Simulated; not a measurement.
# Ge2Cl4Ni2S2, r2SCAN: a self-consistent calculation at fixed positions

Program: an electronic-structure code (development build), plane waves with its own PAW datasets. The cell is a known structure type with other elements put in, at an estimated volume. It was generated, and needn't be a real material.

## Input

Lengths are in Å, energies in eV and positions fractional. Keys for the starting density, mixing and convergence are left out.

```yaml
crystal:
  lattice:
    - [3.72914591, 0.0, 0.0]
    - [1.86457295, -6.00665863, 0.0]
    - [0.0, 0.0, -8.07746687]
  atoms:
    - { symbol: Ge, position: [0.2997, 0.4006, 0.75] }
    - { symbol: Ge, position: [0.7003, 0.5994, 0.25] }
    - { symbol: Cl, position: [0.35239, 0.29522, 0.43825] }
    - { symbol: Cl, position: [0.64761, 0.70478, 0.93825] }
    - { symbol: Cl, position: [0.64761, 0.70478, 0.56175] }
    - { symbol: Cl, position: [0.35239, 0.29522, 0.06175] }
    - { symbol: Ni, position: [0.0, 0.0, 0.5] }
    - { symbol: Ni, position: [0.0, 0.0, 0.0] }
    - { symbol: S, position: [0.93727, 0.12546, 0.75] }
    - { symbol: S, position: [0.06273, 0.87454, 0.25] }
kpoints:
  mp_grid: { grid: [5, 3, 3], shift: [0.5, 0.0, 0.0] }
magnetization:
  spin_polarized: false
scf:
  occupations: { method: methfessel_paxton, width: 0.0275 }
  lower_state_search: "off"
hamiltonian:
  pseudopotentials: { kind: paw }
  xc: r2scan
basis:
  ecutwfc: 500
```

## Result

- Free energy: -26446.3734 eV per cell, -2644.6373 eV per atom (its zero depends on the PAW datasets)
- Energy extrapolated to zero smearing: -26446.3734 eV per cell
- Valence electrons: 104
- k-points at the start of the run: 16
- Spin: not polarised

Electrons near each atom are the smooth valence density's integral over a sphere (radii in Å: Ge 1.40, Cl 1.28, Ni 1.38, S 1.32). The spheres may overlap, only waves up to 11 Å⁻¹ are summed, and the values aren't ionic charges.

| Atom | Electrons |
|---|---|
| Ge 1 | 12.60 |
| Ge 2 | 12.60 |
| Cl 3 | 6.22 |
| Cl 4 | 6.22 |
| Cl 5 | 6.22 |
| Cl 6 | 6.22 |
| Ni 7 | 17.60 |
| Ni 8 | 17.60 |
| S 9 | 5.59 |
| S 10 | 5.59 |

Long-wave Fourier components of the smooth valence density, as its integral over the cell times exp(-iG·r), in electrons:

| h k l | d, Å | Re | Im |
|---|---|---|---|
| 0 1 0 | 6.007 | 13.3 | 0.00 |
| 0 1 1 | 4.820 | 12.0 | 0.00 |
| 0 1 -1 | 4.820 | -12.0 | 0.00 |
| 0 0 2 | 4.039 | 14.4 | 0.00 |
| 1 1 0 | 3.562 | 18.6 | 0.00 |
| 1 0 0 | 3.562 | 18.6 | 0.00 |
| 0 1 2 | 3.352 | 37.3 | 0.00 |
| 0 1 -2 | 3.352 | 37.3 | 0.00 |
| 1 1 1 | 3.259 | -12.1 | 0.00 |
| 1 1 -1 | 3.259 | 12.1 | 0.00 |
| 1 0 1 | 3.259 | 12.1 | 0.00 |
| 1 0 -1 | 3.259 | -12.1 | 0.00 |
| 0 2 0 | 3.003 | 21.4 | 0.00 |
| 0 2 1 | 2.815 | -10.2 | 0.00 |

This state isn't known to be the ground state.
